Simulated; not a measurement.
# Ta2O5, PBE: a self-consistent calculation at fixed positions

Program: an electronic-structure code (development build), plane waves with its own PAW datasets. The cell is strained, with displaced atoms. It was generated, and needn't be a real material.

## Input

Lengths are in Å, energies in eV and positions fractional. Keys for the starting density, mixing and convergence are left out.

```yaml
crystal:
  lattice:
    - [2.617037, 2.34996645, 0.00322552]
    - [2.64449959, -2.38050369, -0.00628656]
    - [1.84419114, -0.02194042, -5.61004685]
  atoms:
    - { symbol: Ta, position: [0.23749976, 0.20457688, 0.73266665] }
    - { symbol: Ta, position: [0.7851452, 0.78387401, 0.27323579] }
    - { symbol: O, position: [0.35120638, 0.0015864, 0.07123349] }
    - { symbol: O, position: [0.98633157, 0.67023814, 0.92703358] }
    - { symbol: O, position: [0.78326119, 0.40824694, 0.67975816] }
    - { symbol: O, position: [0.60452536, 0.2245523, 0.32292249] }
    - { symbol: O, position: [0.1936885, 0.80189112, 0.49828657] }
kpoints:
  mp_grid: { grid: [5, 5, 3], shift: [0.5, 0.5, 0.5] }
magnetization:
  spin_polarized: false
scf:
  occupations: { method: fermi_dirac }
  lower_state_search: "off"
hamiltonian:
  pseudopotentials: { kind: paw }
  xc: pbe
basis:
  ecutwfc: 420
```

## Result

- Free energy: -22702.6452 eV per cell, -3243.2350 eV per atom (its zero depends on the PAW datasets)
- Energy extrapolated to zero smearing: -22702.6434 eV per cell
- Valence electrons: 56
- k-points at the start of the run: 38
- Spin: not polarised

Electrons near each atom are the smooth valence density's integral over a sphere (radii in Å: Ta 1.40, O 0.95). The spheres may overlap, only waves up to 11 Å⁻¹ are summed, and the values aren't ionic charges.

| Atom | Electrons |
|---|---|
| Ta 1 | 11.82 |
| Ta 2 | 12.03 |
| O 3 | 5.76 |
| O 4 | 5.73 |
| O 5 | 5.95 |
| O 6 | 6.00 |
| O 7 | 5.79 |

Long-wave Fourier components of the smooth valence density, as its integral over the cell times exp(-iG·r), in electrons:

| h k l | d, Å | Re | Im |
|---|---|---|---|
| 0 0 1 | 5.609 | -2.87 | 0.08 |
| 0 1 0 | 3.452 | 4.44 | 1.54 |
| 1 0 0 | 3.419 | 2.97 | -0.51 |
| 0 1 1 | 3.278 | 11.4 | -4.75 |
| 1 0 1 | 3.239 | 11.1 | 4.43 |
| 0 0 2 | 2.804 | -7.18 | 0.68 |
| 0 1 -1 | 2.689 | -6.18 | 8.05 |
| 1 0 -1 | 2.679 | -7.09 | -7.80 |
| 1 1 1 | 2.605 | -0.72 | -0.62 |
| 1 1 0 | 2.499 | -6.59 | 0.36 |
| 0 1 2 | 2.456 | -2.15 | 8.11 |
| 1 0 2 | 2.435 | -1.98 | -7.12 |
| 1 -1 0 | 2.365 | -2.63 | -15.0 |
| 1 1 2 | 2.247 | -3.53 | 0.36 |

This state isn't known to be the ground state.
